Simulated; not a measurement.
# Cs2Ru2Hf2S6, PBE: a self-consistent calculation at fixed positions

Program: an electronic-structure code (development build), plane waves with its own PAW datasets. The cell is a known structure type with other elements put in, then strained and with its atoms displaced. It was generated, and needn't be a real material.

## Input

Lengths are in Å, energies in eV and positions fractional. Keys for the starting density, mixing and convergence are left out.

```yaml
crystal:
  lattice:
    - [3.814972, -0.016064, 0.021545]
    - [1.937761, -7.10732, -0.049265]
    - [-0.056607, -0.083695, -10.098937]
  atoms:
    - { symbol: Cs, position: [0.707442, 0.4972, 0.751529] }
    - { symbol: Cs, position: [0.201178, 0.501831, 0.235985] }
    - { symbol: Ru, position: [0.508945, 0.077062, 0.759668] }
    - { symbol: Ru, position: [0.506229, 0.945361, 0.267093] }
    - { symbol: Hf, position: [0.009375, 0.998159, 0.999779] }
    - { symbol: Hf, position: [0.007818, 0.972427, 0.479124] }
    - { symbol: S, position: [0.086418, 0.8699, 0.765319] }
    - { symbol: S, position: [0.971934, 0.134415, 0.257784] }
    - { symbol: S, position: [0.321875, 0.266969, 0.941293] }
    - { symbol: S, position: [0.634758, 0.769187, 0.457481] }
    - { symbol: S, position: [0.588738, 0.782054, 0.062926] }
    - { symbol: S, position: [0.33568, 0.231056, 0.523772] }
kpoints:
  mp_grid: { grid: [5, 3, 2], shift: [0.0, 0.0, 0.0] }
magnetization:
  spin_polarized: false
scf:
  occupations: { method: fermi_dirac }
  lower_state_search: "off"
hamiltonian:
  pseudopotentials: { kind: paw }
  xc: pbe
basis:
  ecutwfc: 420
```

## Result

- Free energy: -59964.3584 eV per cell, -4997.0299 eV per atom (its zero depends on the PAW datasets)
- Energy extrapolated to zero smearing: -59964.2165 eV per cell
- Valence electrons: 138
- k-points at the start of the run: 16
- Spin: not polarised

Electrons near each atom are the smooth valence density's integral over a sphere (radii in Å: Cs 1.40, Ru 1.40, Hf 1.40, S 1.32). The spheres may overlap, only waves up to 11 Å⁻¹ are summed, and the values aren't ionic charges.

| Atom | Electrons |
|---|---|
| Cs 1 | 6.75 |
| Cs 2 | 6.74 |
| Ru 3 | 15.13 |
| Ru 4 | 15.52 |
| Hf 5 | 23.94 |
| Hf 6 | 24.15 |
| S 7 | 5.47 |
| S 8 | 5.68 |
| S 9 | 5.44 |
| S 10 | 5.69 |
| S 11 | 5.53 |
| S 12 | 5.31 |

Long-wave Fourier components of the smooth valence density, as its integral over the cell times exp(-iG·r), in electrons:

| h k l | d, Å | Re | Im |
|---|---|---|---|
| 0 0 1 | 10.097 | -0.01 | -3.91 |
| 0 1 0 | 7.098 | 68.0 | 2.22 |
| 0 1 1 | 5.854 | 8.88 | -8.23 |
| 0 1 -1 | 5.762 | -11.5 | 0.25 |
| 0 0 2 | 5.049 | 11.5 | 11.5 |
| 0 1 2 | 4.147 | 24.7 | 14.7 |
| 0 1 -2 | 4.082 | 22.8 | -5.09 |
| 1 1 0 | 3.692 | 12.8 | 1.40 |
| 1 0 0 | 3.676 | 14.1 | -3.88 |
| 0 2 0 | 3.549 | 46.2 | 7.02 |
| 1 1 -1 | 3.475 | 8.03 | -3.63 |
| 1 0 -1 | 3.471 | 3.40 | 2.74 |
| 1 1 1 | 3.460 | -4.41 | -0.70 |
| 1 0 1 | 3.437 | -1.99 | -5.60 |

This state isn't known to be the ground state.
